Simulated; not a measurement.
# Ru4La2, r2SCAN with spin-orbit coupling: a self-consistent calculation at fixed positions

Program: an electronic-structure code (development build), plane waves with its own PAW datasets. The cell matches entry 1539030 of the Crystallography Open Database, at 1.014 times its volume per atom.

## Input

Lengths are in Å, energies in eV and positions fractional. Keys for the starting density, mixing and convergence are left out.

```yaml
crystal:
  lattice:
    - [0.0, 3.869162, 3.869162]
    - [3.869162, 0.0, 3.869162]
    - [3.869162, 3.869162, 0.0]
  atoms:
    - { symbol: Ru, position: [0.625, 0.625, 0.625] }
    - { symbol: Ru, position: [0.125, 0.625, 0.625] }
    - { symbol: Ru, position: [0.625, 0.625, 0.125] }
    - { symbol: Ru, position: [0.625, 0.125, 0.625] }
    - { symbol: La, position: [0.0, 0.0, 0.0] }
    - { symbol: La, position: [0.25, 0.25, 0.25] }
kpoints:
  mp_grid: { grid: [4, 4, 4], shift: [0.0, 0.0, 0.0] }
magnetization:
  noncollinear: true
  spin_orbit: true
scf:
  occupations: { method: cold, width: 0.1067 }
hamiltonian:
  pseudopotentials: { kind: paw_fr }
  xc: r2scan
basis:
  ecutwfc: 500
```

## Result

- Free energy: -36038.7180 eV per cell, -6006.4530 eV per atom (its zero depends on the PAW datasets)
- Energy extrapolated to zero smearing: -36038.7109 eV per cell
- Valence electrons: 86
- k-points at the start of the run: 8
- Spin: spinor wavefunctions, with every site's spin moment under 0.01 μB

Electrons near each atom are the smooth valence density's integral over a sphere (radii in Å: Ru 1.40, La 1.40). The spheres may overlap, only waves up to 11 Å⁻¹ are summed, and the values aren't ionic charges.

| Atom | Electrons |
|---|---|
| Ru 1 | 15.17 |
| Ru 2 | 15.17 |
| Ru 3 | 15.17 |
| Ru 4 | 15.17 |
| La 5 | 8.36 |
| La 6 | 8.36 |

Long-wave Fourier components of the smooth valence density, as its integral over the cell times exp(-iG·r), in electrons:

| h k l | d, Å | Re | Im |
|---|---|---|---|
| 0 0 1 | 4.468 | -11.1 | 11.1 |
| 0 1 0 | 4.468 | -11.1 | 11.1 |
| 1 0 0 | 4.468 | -11.1 | 11.1 |
| 1 1 1 | 4.468 | -11.1 | -11.1 |
| 0 1 -1 | 2.736 | 6.52 | 0.00 |
| 1 0 -1 | 2.736 | 6.52 | 0.00 |
| 1 1 2 | 2.736 | 6.52 | 0.00 |
| 1 2 1 | 2.736 | 6.52 | 0.00 |
| 1 -1 0 | 2.736 | 6.52 | 0.00 |
| 2 1 1 | 2.736 | 6.52 | 0.00 |
| 0 1 2 | 2.333 | 12.7 | 12.7 |
| 0 2 1 | 2.333 | 12.7 | 12.7 |
| 1 0 2 | 2.333 | 12.7 | 12.7 |
| 1 1 -1 | 2.333 | 12.7 | -12.7 |

This state isn't known to be the ground state.
